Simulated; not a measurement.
# Cl6Rb2NaCs, r2SCAN: a self-consistent calculation at fixed positions

Program: an electronic-structure code (development build), plane waves with its own PAW datasets. The cell is a known structure type with other elements put in, then strained and with its atoms displaced. It was generated, and needn't be a real material.

## Input

Lengths are in Å, energies in eV and positions fractional. Keys for the starting density, mixing and convergence are left out.

```yaml
crystal:
  lattice:
    - [-0.050861, 5.396627, 5.639827]
    - [5.5745, -0.084049, 5.673015]
    - [5.466445, 5.32176, 0.024006]
  atoms:
    - { symbol: Cl, position: [0.731438, 0.260312, 0.276297] }
    - { symbol: Cl, position: [0.224191, 0.738238, 0.278199] }
    - { symbol: Cl, position: [0.310583, 0.725062, 0.719363] }
    - { symbol: Cl, position: [0.736994, 0.212949, 0.791776] }
    - { symbol: Cl, position: [0.269084, 0.261889, 0.720278] }
    - { symbol: Cl, position: [0.705546, 0.756945, 0.279975] }
    - { symbol: Rb, position: [0.240036, 0.252298, 0.233799] }
    - { symbol: Rb, position: [0.766858, 0.742926, 0.722081] }
    - { symbol: Na, position: [0.471203, 0.544379, 0.492875] }
    - { symbol: Cs, position: [0.999977, 0.987395, 0.015701] }
kpoints:
  mp_grid: { grid: [3, 3, 3], shift: [0.5, 0.5, 0.0] }
magnetization:
  spin_polarized: false
scf:
  occupations: { method: fermi_dirac }
  lower_state_search: "off"
hamiltonian:
  pseudopotentials: { kind: paw }
  xc: r2scan
basis:
  ecutwfc: 500
```

## Result

- Free energy: -20245.1784 eV per cell, -2024.5178 eV per atom (its zero depends on the PAW datasets)
- Energy extrapolated to zero smearing: -20245.0237 eV per cell
- Valence electrons: 78
- k-points at the start of the run: 14
- Spin: not polarised

Electrons near each atom are the smooth valence density's integral over a sphere (radii in Å: Cl 1.28, Rb 1.40, Na 1.40, Cs 1.40). The spheres may overlap, only waves up to 11 Å⁻¹ are summed, and the values aren't ionic charges.

| Atom | Electrons |
|---|---|
| Cl 1 | 6.15 |
| Cl 2 | 6.17 |
| Cl 3 | 6.20 |
| Cl 4 | 6.12 |
| Cl 5 | 6.14 |
| Cl 6 | 6.18 |
| Rb 7 | 7.42 |
| Rb 8 | 7.42 |
| Na 9 | 8.55 |
| Cs 10 | 6.75 |

Long-wave Fourier components of the smooth valence density, as its integral over the cell times exp(-iG·r), in electrons:

| h k l | d, Å | Re | Im |
|---|---|---|---|
| 0 1 0 | 6.470 | -2.06 | 2.88 |
| 1 0 0 | 6.420 | -5.01 | -1.21 |
| 1 1 1 | 6.337 | -2.41 | 0.29 |
| 0 0 1 | 6.302 | -5.94 | -1.25 |
| 1 1 0 | 5.644 | 11.9 | 1.73 |
| 0 1 1 | 5.544 | 12.4 | -6.18 |
| 1 0 1 | 5.399 | 12.2 | 0.27 |
| 1 2 1 | 3.975 | 12.5 | 2.10 |
| 1 0 -1 | 3.935 | 13.8 | 3.40 |
| 1 -1 0 | 3.925 | 13.0 | 5.69 |
| 0 1 -1 | 3.905 | 13.6 | -5.46 |
| 2 1 1 | 3.899 | 13.1 | -2.46 |
| 1 1 2 | 3.813 | 12.9 | 4.52 |
| 1 2 0 | 3.404 | -0.06 | 3.56 |

This state isn't known to be the ground state.
